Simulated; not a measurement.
# Sn2I8, a composed functional: a self-consistent calculation at fixed positions

Program: an electronic-structure code (development build), plane waves with its own PAW datasets. The cell is a slab in vacuum. It was generated, and needn't be a real material.

## Input

Lengths are in Å, energies in eV and positions fractional. Keys for the starting density, mixing and convergence are left out.

```yaml
crystal:
  lattice:
    - [6.118932, 0.0, 0.0]
    - [0.072298, -6.057775, 0.0]
    - [0.0, 0.0, 28.25804331]
  atoms:
    - { symbol: Sn, position: [0.982091, 0.017433, 0.30079931] }
    - { symbol: Sn, position: [0.003794, 0.968262, 0.5189655] }
    - { symbol: I, position: [0.258103, 0.196439, 0.36185837] }
    - { symbol: I, position: [0.237312, 0.230349, 0.58576845] }
    - { symbol: I, position: [0.732194, 0.231499, 0.46425487] }
    - { symbol: I, position: [0.816008, 0.189283, 0.69920069] }
    - { symbol: I, position: [0.297983, 0.7627, 0.48448882] }
    - { symbol: I, position: [0.220567, 0.663162, 0.68811975] }
    - { symbol: I, position: [0.749457, 0.697453, 0.36155079] }
    - { symbol: I, position: [0.738147, 0.732207, 0.58612213] }
kpoints:
  mp_grid: { grid: [3, 3, 1], shift: [0.5, 0.0, 0.0] }
magnetization:
  spin_polarized: false
scf:
  occupations: { method: fermi_dirac }
  lower_state_search: "off"
hamiltonian:
  pseudopotentials: { kind: paw }
  xc: { exchange: { rpbe: 0.73, pbe: 0.27 }, correlation: pbe }
efield:
  axis: 3
  dipole_correction: true
basis:
  ecutwfc: 420
```

## Result

- Free energy: -72217.5285 eV per cell, -7221.7528 eV per atom (its zero depends on the PAW datasets)
- Energy extrapolated to zero smearing: -72217.3721 eV per cell
- Valence electrons: 164
- k-points at the start of the run: 5
- Spin: not polarised

Electrons near each atom are the smooth valence density's integral over a sphere (radii in Å: Sn 1.40, I 1.40). The spheres may overlap, only waves up to 11 Å⁻¹ are summed, and the values aren't ionic charges.

| Atom | Electrons |
|---|---|
| Sn 1 | 12.03 |
| Sn 2 | 12.29 |
| I 3 | 15.10 |
| I 4 | 15.02 |
| I 5 | 15.07 |
| I 6 | 14.88 |
| I 7 | 15.23 |
| I 8 | 14.89 |
| I 9 | 15.05 |
| I 10 | 15.01 |

Long-wave Fourier components of the smooth valence density, as its integral over the cell times exp(-iG·r), in electrons:

| h k l | d, Å | Re | Im |
|---|---|---|---|
| 0 0 1 | 28.258 | -114 | 6.36 |
| 0 0 2 | 14.129 | 18.4 | -2.69 |
| 0 0 3 | 9.419 | 27.6 | -2.46 |
| 0 0 4 | 7.064 | -3.21 | -5.43 |
| 1 0 0 | 6.119 | 25.5 | 0.72 |
| 0 1 0 | 6.058 | 24.2 | 0.07 |
| 1 0 1 | 5.980 | -8.06 | 0.69 |
| 1 0 -1 | 5.980 | -15.7 | 0.96 |
| 0 1 1 | 5.923 | -18.8 | -14.7 |
| 0 1 -1 | 5.923 | -15.0 | 9.25 |
| 0 0 5 | 5.652 | -31.2 | 20.8 |
| 1 0 2 | 5.615 | -16.4 | -6.06 |
| 1 0 -2 | 5.615 | -3.49 | 1.02 |
| 0 1 2 | 5.568 | 10.8 | 13.2 |

This state isn't known to be the ground state.
